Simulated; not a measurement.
# SrGaHSn, Hartree-Fock: a self-consistent calculation at fixed positions

Program: an electronic-structure code (development build), plane waves with its own PAW datasets. The cell is a known structure type with other elements put in, then strained and with its atoms displaced. It was generated, and needn't be a real material.

## Input

Lengths are in Å, energies in eV and positions fractional. Keys for the starting density, mixing and convergence are left out.

```yaml
crystal:
  lattice:
    - [4.426687, -0.035652, 0.028052]
    - [-2.244219, 3.821479, -0.016855]
    - [0.032599, -0.003796, 4.985166]
  atoms:
    - { symbol: Sr, position: [0.992995, 0.988235, 0.003687] }
    - { symbol: Ga, position: [0.660557, 0.328372, 0.547494] }
    - { symbol: H, position: [0.667273, 0.330517, 0.881648] }
    - { symbol: Sn, position: [0.333135, 0.668847, 0.438209] }
kpoints:
  mp_grid: { grid: [3, 3, 3], shift: [0, 0, 0] }
magnetization:
  spin_polarized: false
scf:
  occupations: { method: fermi_dirac, width: 0.0106 }
hamiltonian:
  pseudopotentials: { kind: paw }
  xc: hf
basis:
  ecutwfc: 420
```

## Result

The hybrid ran on the mesh above. Its free energy and density were then corrected to a 5×5×4 mesh, by adding the change that a PBE run showed between the two meshes.

- Free energy: -13229.1633 eV per cell, -3307.2908 eV per atom (its zero depends on the PAW datasets)
- Valence electrons: 38
- k-points at the start of the run: 14
- Spin: not polarised

Electrons near each atom are the smooth valence density's integral over a sphere (radii in Å: Sr 1.40, Ga 1.40, H 0.66, Sn 1.40). The spheres may overlap, only waves up to 11 Å⁻¹ are summed, and the values aren't ionic charges.

| Atom | Electrons |
|---|---|
| Sr 1 | 7.96 |
| Ga 2 | 12.23 |
| H 3 | 0.72 |
| Sn 4 | 12.53 |

Long-wave Fourier components of the smooth valence density, as its integral over the cell times exp(-iG·r), in electrons:

| h k l | d, Å | Re | Im |
|---|---|---|---|
| 0 0 1 | 4.985 | -13.3 | -0.58 |
| 1 -1 0 | 3.853 | -4.81 | -1.22 |
| 0 1 0 | 3.803 | -4.34 | -0.62 |
| 1 0 0 | 3.799 | -5.05 | 1.02 |
| 1 -1 1 | 3.066 | 18.3 | 0.35 |
| 1 0 1 | 3.037 | 7.34 | -0.31 |
| 1 -1 -1 | 3.031 | 7.04 | 0.52 |
| 0 1 -1 | 3.026 | 6.57 | 0.99 |
| 0 1 1 | 3.022 | 17.8 | 0.82 |
| 1 0 -1 | 3.006 | 18.1 | 0.09 |
| 0 0 2 | 2.492 | 15.2 | 0.61 |
| 1 -2 0 | 2.216 | 16.8 | -0.34 |
| 2 -1 0 | 2.213 | 16.9 | 0.46 |
| 1 1 0 | 2.185 | 16.6 | 0.78 |

This state isn't known to be the ground state.
